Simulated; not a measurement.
# Ga3LaPd2, r2SCAN: a self-consistent calculation at fixed positions

Program: an electronic-structure code (development build), plane waves with its own PAW datasets. The cell is strained, with displaced atoms. It was generated, and needn't be a real material.

## Input

Lengths are in Å, energies in eV and positions fractional. Keys for the starting density, mixing and convergence are left out.

```yaml
crystal:
  lattice:
    - [5.402198, 0.000534, -0.000265]
    - [-2.700636, 4.678857, 2.9e-05]
    - [-0.000208, -9.4e-05, 4.244083]
  atoms:
    - { symbol: Ga, position: [0.503177, 0.009207, 0.487364] }
    - { symbol: Ga, position: [0.490943, 0.502681, 0.504297] }
    - { symbol: Ga, position: [0.995702, 0.484737, 0.515231] }
    - { symbol: La, position: [0.002096, 0.994608, 0.020516] }
    - { symbol: Pd, position: [0.340342, 0.665405, 0.992835] }
    - { symbol: Pd, position: [0.678671, 0.351009, 0.991562] }
kpoints:
  mp_grid: { grid: [4, 4, 4], shift: [0.0, 0.0, 0.0] }
magnetization:
  spin_polarized: false
scf:
  occupations: { method: fermi_dirac }
  lower_state_search: "off"
hamiltonian:
  pseudopotentials: { kind: paw }
  xc: r2scan
basis:
  ecutwfc: 500
```

## Result

- Free energy: -31611.4977 eV per cell, -5268.5830 eV per atom (its zero depends on the PAW datasets)
- Energy extrapolated to zero smearing: -31611.4200 eV per cell
- Valence electrons: 86
- k-points at the start of the run: 36
- Spin: not polarised

Electrons near each atom are the smooth valence density's integral over a sphere (radii in Å: Ga 1.40, La 1.40, Pd 1.40). The spheres may overlap, only waves up to 11 Å⁻¹ are summed, and the values aren't ionic charges.

| Atom | Electrons |
|---|---|
| Ga 1 | 12.21 |
| Ga 2 | 12.26 |
| Ga 3 | 12.26 |
| La 4 | 8.14 |
| Pd 5 | 17.52 |
| Pd 6 | 17.52 |

Long-wave Fourier components of the smooth valence density, as its integral over the cell times exp(-iG·r), in electrons:

| h k l | d, Å | Re | Im |
|---|---|---|---|
| 0 1 0 | 4.679 | -20.5 | -0.43 |
| 1 0 0 | 4.679 | -18.5 | 0.66 |
| 1 -1 0 | 4.678 | -17.9 | 0.94 |
| 0 0 1 | 4.244 | 3.25 | 1.05 |
| 1 0 -1 | 3.144 | 1.95 | 0.49 |
| 0 1 -1 | 3.144 | 0.11 | 5.22 |
| 0 1 1 | 3.143 | 0.31 | -0.97 |
| 1 -1 -1 | 3.143 | 2.38 | -0.08 |
| 1 0 1 | 3.143 | 1.70 | 1.01 |
| 1 -1 1 | 3.143 | 2.28 | -2.08 |
| 1 1 0 | 2.702 | 15.8 | -2.36 |
| 1 -2 0 | 2.701 | 15.7 | -2.34 |
| 2 -1 0 | 2.701 | 15.9 | -2.26 |
| 0 2 0 | 2.340 | 18.3 | 1.21 |

This state isn't known to be the ground state.
